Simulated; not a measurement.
# O2LiCr, a composed functional: a self-consistent calculation at fixed positions

Program: an electronic-structure code (development build), plane waves with its own PAW datasets. The cell is strained, with displaced atoms. It was generated, and needn't be a real material.

## Input

Lengths are in Å, energies in eV and positions fractional. Keys for the starting density, mixing and convergence are left out.

```yaml
crystal:
  lattice:
    - [2.857044, 0.028287, -0.011232]
    - [-1.404024, 2.507579, 0.008583]
    - [-0.034956, -1.675465, 4.699646]
  atoms:
    - { symbol: O, position: [0.245891, 0.549958, 0.775539] }
    - { symbol: O, position: [0.76453, 0.51644, 0.29614] }
    - { symbol: Li, position: [0.038884, 0.055067, 0.016439] }
    - { symbol: Cr, position: [0.514705, 0.919137, 0.491325], spin: 3.0 }
kpoints:
  mp_grid: { grid: [4, 5, 2], shift: [0, 0, 0] }
magnetization:
  spin_polarized: true
scf:
  occupations: { method: fermi_dirac }
hamiltonian:
  pseudopotentials: { kind: paw }
  xc: { preset: r2scan0, exx: 0.338 }
basis:
  ecutwfc: 500
```

## Result

The hybrid ran on the mesh above. Its free energy and density were then corrected to a 7×7×4 mesh, by adding the change that an r2SCAN run showed between the two meshes.

- Free energy: -4725.5358 eV per cell, -1181.3840 eV per atom (its zero depends on the PAW datasets)
- Valence electrons: 29
- k-points at the start of the run: 22
- Spin: collinear
- Total spin moment of the cell: about 3.0 μB

Electrons near each atom are the smooth valence density's integral over a sphere (radii in Å: O 0.95, Li 1.40, Cr 1.40). The spheres may overlap, only waves up to 11 Å⁻¹ are summed, and the values aren't ionic charges. The spin moments are the program's own, from other spheres that don't overlap.

| Atom | Electrons | Spin moment, μB |
|---|---|---|
| O 1 | 5.78 | 0.04 |
| O 2 | 5.96 | 0.07 |
| Li 3 | 3.73 | 0.00 |
| Cr 4 | 14.42 | 2.21 |

Long-wave Fourier components of the smooth valence density, as the integral over the cell of the density times exp(-iG·r), in electrons:

| h k l | d, Å | Re | Im |
|---|---|---|---|
| 0 0 1 | 4.702 | -9.75 | -0.61 |
| 0 1 -1 | 2.481 | -4.27 | -3.96 |
| 1 0 0 | 2.466 | -5.92 | 0.34 |
| 1 -1 0 | 2.431 | -6.13 | 4.40 |
| 0 1 0 | 2.376 | 1.00 | 4.83 |
| 1 0 -1 | 2.366 | 1.95 | -2.84 |
| 0 0 2 | 2.351 | 2.67 | 3.77 |
| 1 -1 1 | 2.321 | 1.01 | -3.65 |
| 0 1 -2 | 2.049 | 13.8 | 3.89 |
| 1 0 1 | 2.038 | 14.2 | -2.36 |
| 1 -1 -1 | 2.028 | 12.6 | -1.36 |
| 0 1 1 | 1.882 | -4.11 | -3.84 |
| 1 0 -2 | 1.879 | -4.24 | 1.33 |
| 1 -1 2 | 1.849 | -2.39 | 2.36 |

This state isn't known to be the ground state. The atoms' spin moments are those before the correction to the finer mesh. A hybrid can settle in a wrong state on a partly filled d or f shell, so these values are doubtful.
